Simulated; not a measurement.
# O8Pd2Zn4, a composed functional: a self-consistent calculation at fixed positions

Program: an electronic-structure code (development build), plane waves with its own PAW datasets. The cell is a known structure type with other elements put in, at an estimated volume. It was generated, and needn't be a real material.

## Input

Lengths are in Å, energies in eV and positions fractional. Keys for the starting density, mixing and convergence are left out.

```yaml
crystal:
  lattice:
    - [0.0, 4.344167, 4.344167]
    - [4.344167, 0.0, 4.344167]
    - [4.344167, 4.344167, 0.0]
  atoms:
    - { symbol: O, position: [0.385, 0.385, 0.385] }
    - { symbol: O, position: [0.405, 0.865, 0.865] }
    - { symbol: O, position: [0.385, 0.385, 0.845] }
    - { symbol: O, position: [0.865, 0.405, 0.865] }
    - { symbol: O, position: [0.845, 0.385, 0.385] }
    - { symbol: O, position: [0.865, 0.865, 0.865] }
    - { symbol: O, position: [0.385, 0.845, 0.385] }
    - { symbol: O, position: [0.865, 0.865, 0.405] }
    - { symbol: Pd, position: [0.0, 0.0, 0.0] }
    - { symbol: Pd, position: [0.25, 0.25, 0.25] }
    - { symbol: Zn, position: [0.625, 0.625, 0.625] }
    - { symbol: Zn, position: [0.125, 0.625, 0.625] }
    - { symbol: Zn, position: [0.625, 0.625, 0.125] }
    - { symbol: Zn, position: [0.625, 0.125, 0.625] }
kpoints:
  mp_grid: { grid: [4, 4, 4], shift: [0.0, 0.0, 0.0] }
magnetization:
  spin_polarized: false
scf:
  occupations: { method: fermi_dirac }
  lower_state_search: "off"
hamiltonian:
  pseudopotentials: { kind: paw }
  xc: { exchange: { rpw86: 0.84, slater: 0.16 }, correlation: vwn5 }
basis:
  ecutwfc: 420
```

## Result

- Free energy: -32115.8584 eV per cell, -2293.9899 eV per atom (its zero depends on the PAW datasets)
- Energy extrapolated to zero smearing: -32115.6904 eV per cell
- Valence electrons: 132
- k-points at the start of the run: 8
- Spin: not polarised

Electrons near each atom are the smooth valence density's integral over a sphere (radii in Å: O 0.95, Pd 1.40, Zn 1.40). The spheres may overlap, only waves up to 11 Å⁻¹ are summed, and the values aren't ionic charges.

| Atom | Electrons |
|---|---|
| O 1 | 5.65 |
| O 2 | 5.65 |
| O 3 | 5.65 |
| O 4 | 5.65 |
| O 5 | 5.65 |
| O 6 | 5.65 |
| O 7 | 5.65 |
| O 8 | 5.65 |
| Pd 9 | 17.25 |
| Pd 10 | 17.25 |
| Zn 11 | 11.61 |
| Zn 12 | 11.61 |
| Zn 13 | 11.61 |
| Zn 14 | 11.61 |

Long-wave Fourier components of the smooth valence density, as its integral over the cell times exp(-iG·r), in electrons:

| h k l | d, Å | Re | Im |
|---|---|---|---|
| 0 0 1 | 5.016 | -2.38 | 2.38 |
| 0 1 0 | 5.016 | -2.38 | 2.38 |
| 1 0 0 | 5.016 | -2.38 | 2.38 |
| 1 1 1 | 5.016 | -2.38 | -2.38 |
| 0 1 -1 | 3.072 | 23.8 | 0.00 |
| 1 0 -1 | 3.072 | 23.8 | 0.00 |
| 1 1 2 | 3.072 | 23.8 | 0.00 |
| 1 2 1 | 3.072 | 23.8 | 0.00 |
| 1 -1 0 | 3.072 | 23.8 | 0.00 |
| 2 1 1 | 3.072 | 23.8 | 0.00 |
| 0 1 2 | 2.620 | 20.6 | 20.6 |
| 0 2 1 | 2.620 | 20.6 | 20.6 |
| 1 0 2 | 2.620 | 20.6 | 20.6 |
| 1 1 -1 | 2.620 | 20.6 | -20.6 |

This state isn't known to be the ground state.
